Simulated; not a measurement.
# Mo2Ta2Ga2, PBE: a self-consistent calculation at fixed positions

Program: an electronic-structure code (development build), plane waves with its own PAW datasets. The cell is a known structure type with other elements put in, at an estimated volume. It was generated, and needn't be a real material.

## Input

Lengths are in Å, energies in eV and positions fractional. Keys for the starting density, mixing and convergence are left out.

```yaml
crystal:
  lattice:
    - [3.305897, 0.0, 0.0]
    - [0.0, 3.305897, 0.0]
    - [0.0, 0.0, 8.369359]
  atoms:
    - { symbol: Mo, position: [0.0, 0.5, 0.9] }
    - { symbol: Mo, position: [0.5, 0.0, 0.1] }
    - { symbol: Ta, position: [0.0, 0.5, 0.335] }
    - { symbol: Ta, position: [0.5, 0.0, 0.665] }
    - { symbol: Ga, position: [0.0, 0.5, 0.617] }
    - { symbol: Ga, position: [0.5, 0.0, 0.383] }
kpoints:
  mp_grid: { grid: [5, 5, 2], shift: [0.0, 0.0, 0.5] }
magnetization:
  spin_polarized: false
scf:
  occupations: { method: fermi_dirac }
  lower_state_search: "off"
hamiltonian:
  pseudopotentials: { kind: paw }
  xc: pbe
basis:
  ecutwfc: 420
```

## Result

- Free energy: -37336.3044 eV per cell, -6222.7174 eV per atom (its zero depends on the PAW datasets)
- Energy extrapolated to zero smearing: -37336.2423 eV per cell
- Valence electrons: 80
- k-points at the start of the run: 6
- Spin: not polarised

Electrons near each atom are the smooth valence density's integral over a sphere (radii in Å: Mo 1.40, Ta 1.40, Ga 1.40). The spheres may overlap, only waves up to 11 Å⁻¹ are summed, and the values aren't ionic charges.

| Atom | Electrons |
|---|---|
| Mo 1 | 12.55 |
| Mo 2 | 12.55 |
| Ta 3 | 11.69 |
| Ta 4 | 11.69 |
| Ga 5 | 13.55 |
| Ga 6 | 13.55 |

Long-wave Fourier components of the smooth valence density, as its integral over the cell times exp(-iG·r), in electrons:

| h k l | d, Å | Re | Im |
|---|---|---|---|
| 0 0 1 | 8.369 | -9.42 | 0.00 |
| 0 0 2 | 4.185 | -0.28 | 0.00 |
| 0 1 1 | 3.075 | 0.00 | -9.99 |
| 0 1 -1 | 3.075 | 0.00 | 9.99 |
| 1 0 1 | 3.075 | 0.00 | 9.99 |
| 1 0 -1 | 3.075 | 0.00 | -9.99 |
| 0 0 3 | 2.790 | 18.0 | 0.00 |
| 0 1 2 | 2.594 | 0.00 | -5.18 |
| 0 1 -2 | 2.594 | 0.00 | 5.18 |
| 1 0 2 | 2.594 | 0.00 | 5.18 |
| 1 0 -2 | 2.594 | 0.00 | -5.18 |
| 1 1 0 | 2.338 | -35.9 | 0.00 |
| 1 -1 0 | 2.338 | -35.9 | 0.00 |
| 1 1 1 | 2.252 | 7.12 | 0.00 |

This state isn't known to be the ground state.
